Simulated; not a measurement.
# Y3Sb, a composed functional: a self-consistent calculation at fixed positions

Program: an electronic-structure code (development build), plane waves with its own PAW datasets. The cell is a known structure type with other elements put in, at an estimated volume. It was generated, and needn't be a real material.

## Input

Lengths are in Å, energies in eV and positions fractional. Keys for the starting density, mixing and convergence are left out.

```yaml
crystal:
  lattice:
    - [5.483447, 0.0, 0.0]
    - [0.0, 5.483447, 0.0]
    - [0.0, 0.0, 5.483447]
  atoms:
    - { symbol: "Y", position: [0.0, 0.5, 0.5] }
    - { symbol: "Y", position: [0.5, 0.0, 0.5] }
    - { symbol: "Y", position: [0.5, 0.5, 0.0] }
    - { symbol: Sb, position: [0.0, 0.0, 0.0] }
kpoints:
  mp_grid: { grid: [4, 4, 4], shift: [0.5, 0.5, 0.5] }
magnetization:
  spin_polarized: false
scf:
  occupations: { method: fermi_dirac, width: 0.029 }
  lower_state_search: "off"
hamiltonian:
  pseudopotentials: { kind: paw }
  xc: { exchange: r2scan, correlation: pbesol }
basis:
  ecutwfc: 500
```

## Result

- Free energy: -18107.4412 eV per cell, -4526.8603 eV per atom (its zero depends on the PAW datasets)
- Energy extrapolated to zero smearing: -18107.4159 eV per cell
- Valence electrons: 48
- k-points at the start of the run: 4
- Spin: not polarised

Electrons near each atom are the smooth valence density's integral over a sphere (radii in Å: Y 1.40, Sb 1.40). The spheres may overlap, only waves up to 11 Å⁻¹ are summed, and the values aren't ionic charges.

| Atom | Electrons |
|---|---|
| Y 1 | 8.65 |
| Y 2 | 8.65 |
| Y 3 | 8.65 |
| Sb 4 | 12.90 |

Long-wave Fourier components of the smooth valence density, as its integral over the cell times exp(-iG·r), in electrons:

| h k l | d, Å | Re | Im |
|---|---|---|---|
| 0 0 1 | 5.483 | 4.08 | 0.00 |
| 0 1 0 | 5.483 | 4.08 | 0.00 |
| 1 0 0 | 5.483 | 4.08 | 0.00 |
| 0 1 1 | 3.877 | 4.33 | 0.00 |
| 0 1 -1 | 3.877 | 4.33 | 0.00 |
| 1 0 1 | 3.877 | 4.33 | 0.00 |
| 1 0 -1 | 3.877 | 4.33 | 0.00 |
| 1 1 0 | 3.877 | 4.33 | 0.00 |
| 1 -1 0 | 3.877 | 4.33 | 0.00 |
| 1 1 1 | 3.166 | 25.6 | 0.00 |
| 1 1 -1 | 3.166 | 25.6 | 0.00 |
| 1 -1 1 | 3.166 | 25.6 | 0.00 |
| 1 -1 -1 | 3.166 | 25.6 | 0.00 |
| 0 0 2 | 2.742 | 21.9 | 0.00 |

This state isn't known to be the ground state.
